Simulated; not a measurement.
# H2O2FeC2, a composed functional: a self-consistent calculation at fixed positions

Program: an electronic-structure code (development build), plane waves with its own PAW datasets. The cell is a known structure type with other elements put in, at an estimated volume. It was generated, and needn't be a real material.

## Input

Lengths are in Å, energies in eV and positions fractional. Keys for the starting density, mixing and convergence are left out.

```yaml
crystal:
  lattice:
    - [2.682134, 0.0, 0.0]
    - [-1.34106649, 2.32279951, 0.0]
    - [0.0, 0.0, 28.5096982]
  atoms:
    - { symbol: H, position: [0.66667, 0.33333, 0.38533] }
    - { symbol: O, position: [0.66667, 0.33333, 0.41826] }
    - { symbol: Fe, position: [0.0, 0.0, 0.45852] }
    - { symbol: O, position: [0.33333, 0.66667, 0.49822] }
    - { symbol: H, position: [0.33333, 0.66667, 0.53125] }
    - { symbol: C, position: [0.33333, 0.66667, 0.61751] }
    - { symbol: C, position: [0.66667, 0.33333, 0.6175] }
kpoints:
  mp_grid: { grid: [8, 8, 1], shift: [0.0, 0.0, 0.0] }
magnetization:
  spin_polarized: false
scf:
  occupations: { method: fermi_dirac }
  lower_state_search: "off"
hamiltonian:
  pseudopotentials: { kind: paw }
  xc:
    exchange: { pbe: { weight: 1.0, kappa: 0.585, mu: 0.187 } }
    correlation: pbe
basis:
  ecutwfc: 420
```

## Result

- Free energy: -6120.2211 eV per cell, -874.3173 eV per atom (its zero depends on the PAW datasets)
- Energy extrapolated to zero smearing: -6120.1748 eV per cell
- Valence electrons: 38
- k-points at the start of the run: 10
- Spin: not polarised

Electrons near each atom are the smooth valence density's integral over a sphere (radii in Å: H 0.66, O 0.95, Fe 1.40, C 1.06). The spheres may overlap, only waves up to 11 Å⁻¹ are summed, and the values aren't ionic charges.

| Atom | Electrons |
|---|---|
| H 1 | 1.12 |
| O 2 | 5.97 |
| Fe 3 | 17.16 |
| O 4 | 5.97 |
| H 5 | 1.10 |
| C 6 | 4.19 |
| C 7 | 4.18 |

Long-wave Fourier components of the smooth valence density, as its integral over the cell times exp(-iG·r), in electrons:

| h k l | d, Å | Re | Im |
|---|---|---|---|
| 0 0 1 | 28.510 | -34.2 | -2.20 |
| 0 0 2 | 14.255 | 24.4 | 5.85 |
| 0 0 3 | 9.503 | -12.6 | -11.1 |
| 0 0 4 | 7.127 | 3.29 | 16.5 |
| 0 0 5 | 5.702 | 1.38 | -19.8 |
| 0 0 6 | 4.752 | -1.71 | 19.2 |
| 0 0 7 | 4.073 | -0.06 | -14.8 |
| 0 0 8 | 3.564 | 1.40 | 8.26 |
| 0 0 9 | 3.168 | -0.89 | -2.16 |
| 0 0 10 | 2.851 | -1.30 | -1.63 |
| 0 0 11 | 2.592 | 3.94 | 2.56 |
| 0 0 12 | 2.376 | -5.69 | -1.54 |
| 0 1 0 | 2.323 | 4.00 | 0.00 |
| 1 0 0 | 2.323 | 4.00 | 0.00 |

This state isn't known to be the ground state.
